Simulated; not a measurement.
# Ba2OsO6Mg, PBE: a self-consistent calculation at fixed positions

Program: an electronic-structure code (development build), plane waves with its own PAW datasets. The cell is a known structure type with other elements put in, at an estimated volume. It was generated, and needn't be a real material.

## Input

Lengths are in Å, energies in eV and positions fractional. Keys for the starting density, mixing and convergence are left out.

```yaml
crystal:
  lattice:
    - [0.0, 4.04947, 4.04947]
    - [4.04947, 0.0, 4.04947]
    - [4.04947, 4.04947, 0.0]
  atoms:
    - { symbol: Ba, position: [0.25, 0.25, 0.25] }
    - { symbol: Ba, position: [0.75, 0.75, 0.75] }
    - { symbol: Os, position: [0.0, 0.0, 0.0] }
    - { symbol: O, position: [0.7575, 0.2425, 0.2425] }
    - { symbol: O, position: [0.2425, 0.7575, 0.2425] }
    - { symbol: O, position: [0.2425, 0.7575, 0.7575] }
    - { symbol: O, position: [0.7575, 0.2425, 0.7575] }
    - { symbol: O, position: [0.2425, 0.2425, 0.7575] }
    - { symbol: O, position: [0.7575, 0.7575, 0.2425] }
    - { symbol: Mg, position: [0.5, 0.5, 0.5] }
kpoints:
  mp_grid: { grid: [4, 4, 4], shift: [0.0, 0.0, 0.0] }
magnetization:
  spin_polarized: false
scf:
  occupations: { method: fermi_dirac, width: 0.1478 }
  lower_state_search: "off"
hamiltonian:
  pseudopotentials: { kind: paw }
  xc: pbe
basis:
  ecutwfc: 420
```

## Result

- Free energy: -28619.4767 eV per cell, -2861.9477 eV per atom (its zero depends on the PAW datasets)
- Energy extrapolated to zero smearing: -28619.2741 eV per cell
- Valence electrons: 82
- k-points at the start of the run: 8
- Spin: not polarised

Electrons near each atom are the smooth valence density's integral over a sphere (radii in Å: Ba 1.40, Os 1.40, O 0.95, Mg 1.40). The spheres may overlap, only waves up to 11 Å⁻¹ are summed, and the values aren't ionic charges.

| Atom | Electrons |
|---|---|
| Ba 1 | 7.42 |
| Ba 2 | 7.42 |
| Os 3 | 15.50 |
| O 4 | 5.69 |
| O 5 | 5.69 |
| O 6 | 5.69 |
| O 7 | 5.69 |
| O 8 | 5.69 |
| O 9 | 5.69 |
| Mg 10 | 9.61 |

Long-wave Fourier components of the smooth valence density, as its integral over the cell times exp(-iG·r), in electrons:

| h k l | d, Å | Re | Im |
|---|---|---|---|
| 0 0 1 | 4.676 | 5.32 | 0.00 |
| 0 1 0 | 4.676 | 5.32 | 0.00 |
| 1 0 0 | 4.676 | 5.32 | 0.00 |
| 1 1 1 | 4.676 | 5.32 | 0.00 |
| 0 1 1 | 4.050 | 18.9 | 0.00 |
| 1 0 1 | 4.050 | 18.9 | 0.00 |
| 1 1 0 | 4.050 | 18.9 | 0.00 |
| 0 1 -1 | 2.863 | 13.0 | 0.00 |
| 1 0 -1 | 2.863 | 13.0 | 0.00 |
| 1 1 2 | 2.863 | 13.0 | 0.00 |
| 1 2 1 | 2.863 | 13.0 | 0.00 |
| 1 -1 0 | 2.863 | 13.0 | 0.00 |
| 2 1 1 | 2.863 | 13.0 | 0.00 |
| 0 1 2 | 2.442 | 0.16 | 0.00 |

This state isn't known to be the ground state.
